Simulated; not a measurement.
# O8K4As4, PBE: a self-consistent calculation at fixed positions

Program: an electronic-structure code (development build), plane waves with its own PAW datasets. The cell matches entry 7222740 of the Crystallography Open Database, at 1.039 times its volume per atom.

## Input

Lengths are in Å, energies in eV and positions fractional. Keys for the starting density, mixing and convergence are left out.

```yaml
crystal:
  lattice:
    - [7.242521, 0.0, 0.0]
    - [0.0, 7.575819, 0.0]
    - [0.0, 0.0, 5.460779]
  atoms:
    - { symbol: O, position: [0.2826, 0.0573, 0.25] }
    - { symbol: O, position: [0.7174, 0.9427, 0.75] }
    - { symbol: O, position: [0.2826, 0.4427, 0.75] }
    - { symbol: O, position: [0.7174, 0.5573, 0.25] }
    - { symbol: K, position: [0.3654, 0.4028, 0.25] }
    - { symbol: K, position: [0.6346, 0.5972, 0.75] }
    - { symbol: K, position: [0.3654, 0.0972, 0.75] }
    - { symbol: K, position: [0.6346, 0.9028, 0.25] }
    - { symbol: O, position: [0.2623, 0.75, 0.0] }
    - { symbol: O, position: [0.7377, 0.25, 0.5] }
    - { symbol: O, position: [0.7377, 0.25, 0.0] }
    - { symbol: O, position: [0.2623, 0.75, 0.5] }
    - { symbol: As, position: [0.14339, 0.87423, 0.25] }
    - { symbol: As, position: [0.85661, 0.12577, 0.75] }
    - { symbol: As, position: [0.14339, 0.62577, 0.75] }
    - { symbol: As, position: [0.85661, 0.37423, 0.25] }
kpoints:
  mp_grid: { grid: [3, 3, 4], shift: [0.0, 0.0, 0.0] }
magnetization:
  spin_polarized: false
scf:
  occupations: { method: fermi_dirac }
  lower_state_search: "off"
hamiltonian:
  pseudopotentials: { kind: paw }
  xc: pbe
basis:
  ecutwfc: 420
```

## Result

- Free energy: -30120.0162 eV per cell, -1882.5010 eV per atom (its zero depends on the PAW datasets)
- Energy extrapolated to zero smearing: -30120.0162 eV per cell
- Valence electrons: 144
- k-points at the start of the run: 12
- Spin: not polarised

Electrons near each atom are the smooth valence density's integral over a sphere (radii in Å: O 0.95, K 1.40, As 1.40). The spheres may overlap, only waves up to 11 Å⁻¹ are summed, and the values aren't ionic charges.

| Atom | Electrons |
|---|---|
| O 1 | 5.72 |
| O 2 | 5.72 |
| O 3 | 5.72 |
| O 4 | 5.72 |
| K 5 | 7.85 |
| K 6 | 7.85 |
| K 7 | 7.85 |
| K 8 | 7.85 |
| O 9 | 5.72 |
| O 10 | 5.72 |
| O 11 | 5.72 |
| O 12 | 5.72 |
| As 13 | 15.06 |
| As 14 | 15.06 |
| As 15 | 15.06 |
| As 16 | 15.06 |

Long-wave Fourier components of the smooth valence density, as its integral over the cell times exp(-iG·r), in electrons:

| h k l | d, Å | Re | Im |
|---|---|---|---|
| 1 0 0 | 7.242 | 6.55 | 0.00 |
| 1 1 0 | 5.235 | 30.1 | 0.00 |
| 1 -1 0 | 5.235 | -30.1 | 0.00 |
| 0 2 0 | 3.788 | 3.05 | 0.00 |
| 1 1 1 | 3.779 | -28.6 | 0.00 |
| 1 1 -1 | 3.779 | 28.6 | 0.00 |
| 1 -1 1 | 3.779 | -28.6 | 0.00 |
| 1 -1 -1 | 3.779 | 28.6 | 0.00 |
| 2 0 0 | 3.621 | -50.4 | 0.00 |
| 1 2 0 | 3.357 | -6.99 | 0.00 |
| 1 -2 0 | 3.357 | -6.99 | 0.00 |
| 2 1 0 | 3.267 | 40.7 | 0.00 |
| 2 -1 0 | 3.267 | -40.7 | 0.00 |
| 0 2 1 | 3.112 | 47.9 | 0.00 |

This state isn't known to be the ground state.
